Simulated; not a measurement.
# Gd2O, r2SCAN with spin-orbit coupling: a self-consistent calculation at fixed positions

Program: an electronic-structure code (development build), plane waves with its own PAW datasets. The cell is a crystal's, with a point defect. It was generated, and needn't be a real material.

## Input

Lengths are in Å, energies in eV and positions fractional. Keys for the starting density, mixing and convergence are left out.

```yaml
crystal:
  lattice:
    - [-2.887417, 5.501837, 2.735773]
    - [2.861991, -0.028825, 2.767997]
    - [2.843056, 2.733683, -0.009889]
  atoms:
    - { symbol: Gd, position: [0.999773, 0.010566, 0.005457], spin: 7, spin_axis: [-0.92676, 0.07893, 0.36726] }
    - { symbol: Gd, position: [0.498628, 0.512118, 0.001618], spin: 7, spin_axis: [-0.92676, 0.07893, 0.36726] }
    - { symbol: O, position: [0.623688, 0.879701, 0.252544] }
kpoints:
  mp_grid: { grid: [3, 5, 6], shift: [0.0, 0.5, 0.5] }
magnetization:
  noncollinear: true
  spin_orbit: true
scf:
  occupations: { method: fermi_dirac }
hamiltonian:
  pseudopotentials: { kind: paw_fr }
  xc: r2scan
basis:
  ecutwfc: 500
```

## Result

- Free energy: -19226.1137 eV per cell, -6408.7046 eV per atom (its zero depends on the PAW datasets)
- Energy extrapolated to zero smearing: -19226.0758 eV per cell
- Valence electrons: 42
- k-points at the start of the run: 90
- Spin: spinor wavefunctions
- Total spin moment of the cell: about (-14.9, 1.3, 5.9) μB

Electrons near each atom are the smooth valence density's integral over a sphere (radii in Å: Gd 1.40, O 0.95). The spheres may overlap, only waves up to 11 Å⁻¹ are summed, and the values aren't ionic charges. The spin moments are the program's own, under a smooth weight round each atom that overlaps its neighbours', so an atom can show some of a neighbour's spin and they needn't add up to the total.

| Atom | Electrons | Spin moment (x, y, z), μB |
|---|---|---|
| Gd 1 | 15.56 | -6.50, 0.55, 2.58 |
| Gd 2 | 15.58 | -6.39, 0.54, 2.53 |
| O 3 | 5.65 | -0.14, 0.01, 0.06 |

Long-wave Fourier components of the smooth valence density, as its integral over the cell times exp(-iG·r), in electrons:

| h k l | d, Å | Re | Im |
|---|---|---|---|
| 1 0 0 | 6.441 | -3.98 | 3.80 |
| 0 1 1 | 3.413 | 3.19 | -3.80 |
| 0 1 0 | 3.357 | 3.45 | 3.49 |
| 1 0 1 | 3.327 | 3.36 | 3.08 |
| 1 -1 0 | 3.246 | 21.8 | 6.46 |
| 2 0 0 | 3.221 | 22.0 | -4.54 |
| 0 0 1 | 3.217 | 21.8 | -5.24 |
| 1 1 1 | 3.201 | 21.9 | 2.83 |
| 1 -1 -1 | 2.859 | 15.3 | 1.71 |
| 1 1 0 | 2.765 | 14.9 | -1.18 |
| 2 0 1 | 2.749 | 14.8 | -0.24 |
| 2 -1 0 | 2.588 | -2.79 | -3.15 |
| 1 0 -1 | 2.573 | -2.85 | -2.72 |
| 2 1 1 | 2.520 | -2.94 | -2.91 |

This state isn't known to be the ground state.
